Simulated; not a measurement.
# CCa2, a composed functional: a self-consistent calculation at fixed positions

Program: an electronic-structure code (development build), plane waves with its own PAW datasets. The cell is a known structure type with other elements put in, at an estimated volume. It was generated, and needn't be a real material.

## Input

Lengths are in Å, energies in eV and positions fractional. Keys for the starting density, mixing and convergence are left out.

```yaml
crystal:
  lattice:
    - [1.808679, 3.132721, 0.0]
    - [-1.808679, 3.132721, 0.0]
    - [0.0, -2.088481, 5.975641]
  atoms:
    - { symbol: C, position: [0.0, 0.0, 0.0] }
    - { symbol: Ca, position: [0.25793, 0.25793, 0.77379] }
    - { symbol: Ca, position: [0.74207, 0.74207, 0.22621] }
kpoints:
  mp_grid: { grid: [6, 6, 3], shift: [0.0, 0.0, 0.5] }
magnetization:
  spin_polarized: false
scf:
  occupations: { method: fermi_dirac }
  lower_state_search: "off"
hamiltonian:
  pseudopotentials: { kind: paw }
  xc: { exchange: slater, correlation: pbe }
basis:
  ecutwfc: 420
```

## Result

- Free energy: -3739.3699 eV per cell, -1246.4566 eV per atom (its zero depends on the PAW datasets)
- Energy extrapolated to zero smearing: -3739.3068 eV per cell
- Valence electrons: 24
- k-points at the start of the run: 34
- Spin: not polarised

Electrons near each atom are the smooth valence density's integral over a sphere (radii in Å: C 1.06, Ca 1.40). The spheres may overlap, only waves up to 11 Å⁻¹ are summed, and the values aren't ionic charges.

| Atom | Electrons |
|---|---|
| C 1 | 3.44 |
| Ca 2 | 8.61 |
| Ca 3 | 8.61 |

Long-wave Fourier components of the smooth valence density, as its integral over the cell times exp(-iG·r), in electrons:

| h k l | d, Å | Re | Im |
|---|---|---|---|
| 0 0 1 | 5.976 | 6.28 | 0.00 |
| 1 0 0 | 3.086 | 1.92 | 0.00 |
| 1 1 -1 | 3.086 | 1.93 | 0.00 |
| 0 1 0 | 3.086 | 1.92 | 0.00 |
| 0 0 2 | 2.988 | -8.37 | 0.00 |
| 1 1 0 | 2.957 | -8.75 | 0.00 |
| 0 1 -1 | 2.957 | -8.75 | 0.00 |
| 1 0 -1 | 2.957 | -8.75 | 0.00 |
| 0 1 1 | 2.568 | 11.4 | 0.00 |
| 1 0 1 | 2.568 | 11.4 | 0.00 |
| 1 1 -2 | 2.568 | 11.4 | 0.00 |
| 0 1 -2 | 2.359 | -0.62 | 0.00 |
| 1 0 -2 | 2.359 | -0.62 | 0.00 |
| 1 1 1 | 2.359 | -0.62 | 0.00 |

This state isn't known to be the ground state.
